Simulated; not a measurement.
# V2NiSe4, PBE +U: a self-consistent calculation at fixed positions

Program: an electronic-structure code (development build), plane waves with its own PAW datasets. The cell is a crystal's, with a point defect. It was generated, and needn't be a real material.

## Input

Lengths are in Å, energies in eV and positions fractional. Keys for the starting density, mixing and convergence are left out.

```yaml
crystal:
  lattice:
    - [-0.000979, 3.470907, 0.038442]
    - [3.134247, -1.736328, 0.016172]
    - [0.175452, -0.129225, -11.808822]
  atoms:
    - { symbol: V, position: [0.991546, 0.987617, 0.002727], spin: -2.0 }
    - { symbol: V, position: [0.936027, 0.905256, 0.737689], spin: 2.0 }
    - { symbol: Ni, position: [0.052722, 0.110703, 0.259218], spin: 2.0 }
    - { symbol: Se, position: [0.356883, 0.682255, 0.635669], spin: 0.0 }
    - { symbol: Se, position: [0.651509, 0.317649, 0.363865], spin: 0.0 }
    - { symbol: Se, position: [0.330051, 0.675202, 0.109654], spin: 0.0 }
    - { symbol: Se, position: [0.642926, 0.307568, 0.890154], spin: 0.0 }
kpoints:
  mp_grid: { grid: [6, 6, 2], shift: [0.0, 0.5, 0.0] }
magnetization:
  spin_polarized: true
scf:
  occupations: { method: methfessel_paxton, width: 0.027 }
hamiltonian:
  pseudopotentials: { kind: paw }
  xc: pbe
  hubbard:
    projectors: all-electron-ortho-atomic
    sites:
      - { species: Ni, l: d, u_eff: 3.8 }
      - { species: V, l: d, u_eff: 1.05 }
    double_counting: amf
basis:
  ecutwfc: 420
```

## Result

- Free energy: -33542.9641 eV per cell, -4791.8520 eV per atom (its zero depends on the PAW datasets)
- Energy extrapolated to zero smearing: -33542.9641 eV per cell
- Valence electrons: 108
- k-points at the start of the run: 36
- Spin: collinear
- Total spin moment of the cell: about 1.3 μB

Electrons near each atom are the smooth valence density's integral over a sphere (radii in Å: V 1.40, Ni 1.38, Se 1.40). The spheres may overlap, only waves up to 11 Å⁻¹ are summed, and the values aren't ionic charges. The spin moments are the program's own, from other spheres that don't overlap.

| Atom | Electrons | Spin moment, μB |
|---|---|---|
| V 1 | 12.68 | -1.40 |
| V 2 | 12.49 | 1.42 |
| Ni 3 | 17.67 | 1.02 |
| Se 4 | 15.37 | -0.03 |
| Se 5 | 15.11 | 0.04 |
| Se 6 | 15.38 | 0.03 |
| Se 7 | 15.39 | -0.01 |

Long-wave Fourier components of the smooth valence density, as its integral over the cell times exp(-iG·r), in electrons:

| h k l | d, Å | Re | Im |
|---|---|---|---|
| 0 0 1 | 11.808 | 14.1 | -5.32 |
| 0 0 2 | 5.904 | -14.7 | -0.22 |
| 0 0 3 | 3.936 | 23.8 | 4.83 |
| 0 1 0 | 3.134 | 8.00 | -3.76 |
| 1 -1 0 | 3.037 | 7.12 | 2.95 |
| 1 0 0 | 3.035 | 3.71 | -1.36 |
| 0 1 1 | 3.032 | -9.45 | -2.52 |
| 0 1 -1 | 3.026 | 22.1 | 3.29 |
| 1 -1 -1 | 2.956 | 1.11 | 3.04 |
| 1 0 -1 | 2.953 | 12.2 | 6.01 |
| 0 0 4 | 2.952 | -11.5 | -1.28 |
| 1 0 1 | 2.928 | 0.25 | -7.14 |
| 1 -1 1 | 2.926 | 8.35 | -4.69 |
| 0 1 2 | 2.772 | 30.0 | 5.38 |

This state isn't known to be the ground state.
